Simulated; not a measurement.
# N7C4Pb4, PBE: a self-consistent calculation at fixed positions

Program: an electronic-structure code (development build), plane waves with its own PAW datasets. The cell is a crystal's, with a point defect. It was generated, and needn't be a real material.

## Input

Lengths are in Å, energies in eV and positions fractional. Keys for the starting density, mixing and convergence are left out.

```yaml
crystal:
  lattice:
    - [5.355078, 0.061689, -0.050105]
    - [0.130332, 11.758097, 0.009403]
    - [-0.034892, 0.003099, 3.876703]
  atoms:
    - { symbol: "N", position: [0.420415, 0.149113, 0.483934] }
    - { symbol: "N", position: [0.567664, 0.857787, 0.948791] }
    - { symbol: "N", position: [0.072064, 0.645883, 0.942692] }
    - { symbol: "N", position: [0.927894, 0.357674, 0.468916] }
    - { symbol: C, position: [0.621734, 0.104743, 0.464067] }
    - { symbol: C, position: [0.365618, 0.893835, 0.968975] }
    - { symbol: C, position: [0.871226, 0.602614, 0.97003] }
    - { symbol: C, position: [0.116486, 0.401851, 0.473187] }
    - { symbol: Pb, position: [0.112055, 0.133002, 0.996783] }
    - { symbol: Pb, position: [0.90725, 0.858463, 0.508623] }
    - { symbol: Pb, position: [0.379827, 0.64072, 0.496615] }
    - { symbol: Pb, position: [0.585618, 0.362013, 0.992793] }
    - { symbol: "N", position: [0.816989, 0.064864, 0.44052] }
    - { symbol: "N", position: [0.679936, 0.556787, 0.943976] }
    - { symbol: "N", position: [0.321212, 0.433077, 0.478303] }
kpoints:
  mp_grid: { grid: [4, 2, 5], shift: [0.5, 0.5, 0.0] }
magnetization:
  spin_polarized: false
scf:
  occupations: { method: fermi_dirac }
  lower_state_search: "off"
hamiltonian:
  pseudopotentials: { kind: paw }
  xc: pbe
basis:
  ecutwfc: 420
```

## Result

- Free energy: -51311.3555 eV per cell, -3420.7570 eV per atom (its zero depends on the PAW datasets)
- Energy extrapolated to zero smearing: -51311.3013 eV per cell
- Valence electrons: 107
- k-points at the start of the run: 20
- Spin: not polarised

Electrons near each atom are the smooth valence density's integral over a sphere (radii in Å: N 1.02, C 1.06, Pb 1.40). The spheres may overlap, only waves up to 11 Å⁻¹ are summed, and the values aren't ionic charges.

| Atom | Electrons |
|---|---|
| N 1 | 5.37 |
| N 2 | 5.35 |
| N 3 | 5.34 |
| N 4 | 5.45 |
| C 5 | 5.72 |
| C 6 | 4.53 |
| C 7 | 5.54 |
| C 8 | 5.82 |
| Pb 9 | 11.82 |
| Pb 10 | 11.83 |
| Pb 11 | 11.87 |
| Pb 12 | 11.87 |
| N 13 | 5.52 |
| N 14 | 5.46 |
| N 15 | 5.49 |

Long-wave Fourier components of the smooth valence density, as the integral over the cell of the density times exp(-iG·r), in electrons:

| h k l | d, Å | Re | Im |
|---|---|---|---|
| 0 1 0 | 11.756 | -4.53 | -1.58 |
| 0 2 0 | 5.878 | 1.14 | -2.83 |
| 1 0 0 | 5.353 | -1.74 | 0.65 |
| 1 1 0 | 4.914 | 9.29 | 4.57 |
| 1 -1 0 | 4.831 | 11.2 | 1.82 |
| 1 2 0 | 4.003 | -14.4 | 1.14 |
| 0 3 0 | 3.919 | -1.85 | -5.61 |
| 1 -2 0 | 3.914 | 12.9 | 5.09 |
| 0 0 1 | 3.876 | -4.40 | 1.74 |
| 0 1 1 | 3.683 | -7.91 | -6.24 |
| 0 1 -1 | 3.679 | 2.50 | -2.76 |
| 0 2 1 | 3.239 | -1.16 | -3.14 |
| 0 2 -1 | 3.233 | -0.65 | -1.63 |
| 1 3 0 | 3.197 | -8.81 | -1.65 |

This state isn't known to be the ground state.
